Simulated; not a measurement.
# Pr6In2O2, PBE: a self-consistent calculation at fixed positions

Program: an electronic-structure code (development build), plane waves with its own PAW datasets. The cell is strained, with displaced atoms. It was generated, and needn't be a real material.

## Input

Lengths are in Å, energies in eV and positions fractional. Keys for the starting density, mixing and convergence are left out.

```yaml
crystal:
  lattice:
    - [9.858095, -0.00221, -0.041576]
    - [-0.001105, 4.846322, 0.000877]
    - [-0.020788, 0.000877, 5.002388]
  atoms:
    - { symbol: Pr, position: [0.012724, 0.477465, 0.450393] }
    - { symbol: Pr, position: [0.503999, 0.508382, 0.479623] }
    - { symbol: Pr, position: [0.271986, 0.957756, 0.464258] }
    - { symbol: Pr, position: [0.757549, 0.98241, 0.512278] }
    - { symbol: Pr, position: [0.239481, 0.491621, 0.997962] }
    - { symbol: Pr, position: [0.756342, 0.454896, 0.011899] }
    - { symbol: In, position: [0.998799, 0.005999, 0.014954] }
    - { symbol: In, position: [0.491505, 0.004384, 0.984944] }
    - { symbol: O, position: [0.238862, 0.523267, 0.512432] }
    - { symbol: O, position: [0.761217, 0.497899, 0.448296] }
kpoints:
  mp_grid: { grid: [2, 4, 4], shift: [0.5, 0.0, 0.5] }
magnetization:
  spin_polarized: false
scf:
  occupations: { method: fermi_dirac }
  lower_state_search: "off"
hamiltonian:
  pseudopotentials: { kind: paw }
  xc: pbe
basis:
  ecutwfc: 420
```

## Result

- Free energy: -53942.9842 eV per cell, -5394.2984 eV per atom (its zero depends on the PAW datasets)
- Energy extrapolated to zero smearing: -53941.8814 eV per cell
- Valence electrons: 116
- k-points at the start of the run: 16
- Spin: not polarised

Electrons near each atom are the smooth valence density's integral over a sphere (radii in Å: Pr 1.40, In 1.40, O 0.95). The spheres may overlap, only waves up to 11 Å⁻¹ are summed, and the values aren't ionic charges.

| Atom | Electrons |
|---|---|
| Pr 1 | 10.59 |
| Pr 2 | 10.52 |
| Pr 3 | 10.65 |
| Pr 4 | 10.53 |
| Pr 5 | 10.54 |
| Pr 6 | 10.59 |
| In 7 | 11.55 |
| In 8 | 11.52 |
| O 9 | 5.73 |
| O 10 | 5.70 |

Long-wave Fourier components of the smooth valence density, as its integral over the cell times exp(-iG·r), in electrons:

| h k l | d, Å | Re | Im |
|---|---|---|---|
| 1 0 0 | 9.858 | 0.98 | -1.11 |
| 0 0 1 | 5.002 | -7.25 | -7.34 |
| 2 0 0 | 4.929 | -7.71 | 2.26 |
| 0 1 0 | 4.846 | -7.89 | -0.39 |
| 1 0 -1 | 4.476 | 1.23 | 3.22 |
| 1 0 1 | 4.446 | 1.46 | -3.27 |
| 1 -1 0 | 4.350 | -6.17 | 2.67 |
| 1 1 0 | 4.348 | 1.68 | -1.52 |
| 2 0 -1 | 3.526 | 12.6 | 0.02 |
| 2 0 1 | 3.496 | 13.1 | -0.72 |
| 0 1 1 | 3.481 | 12.9 | -1.80 |
| 0 1 -1 | 3.480 | 13.2 | -8.96 |
| 2 -1 0 | 3.457 | 13.8 | 7.18 |
| 2 1 0 | 3.455 | 12.9 | 3.16 |

This state isn't known to be the ground state.
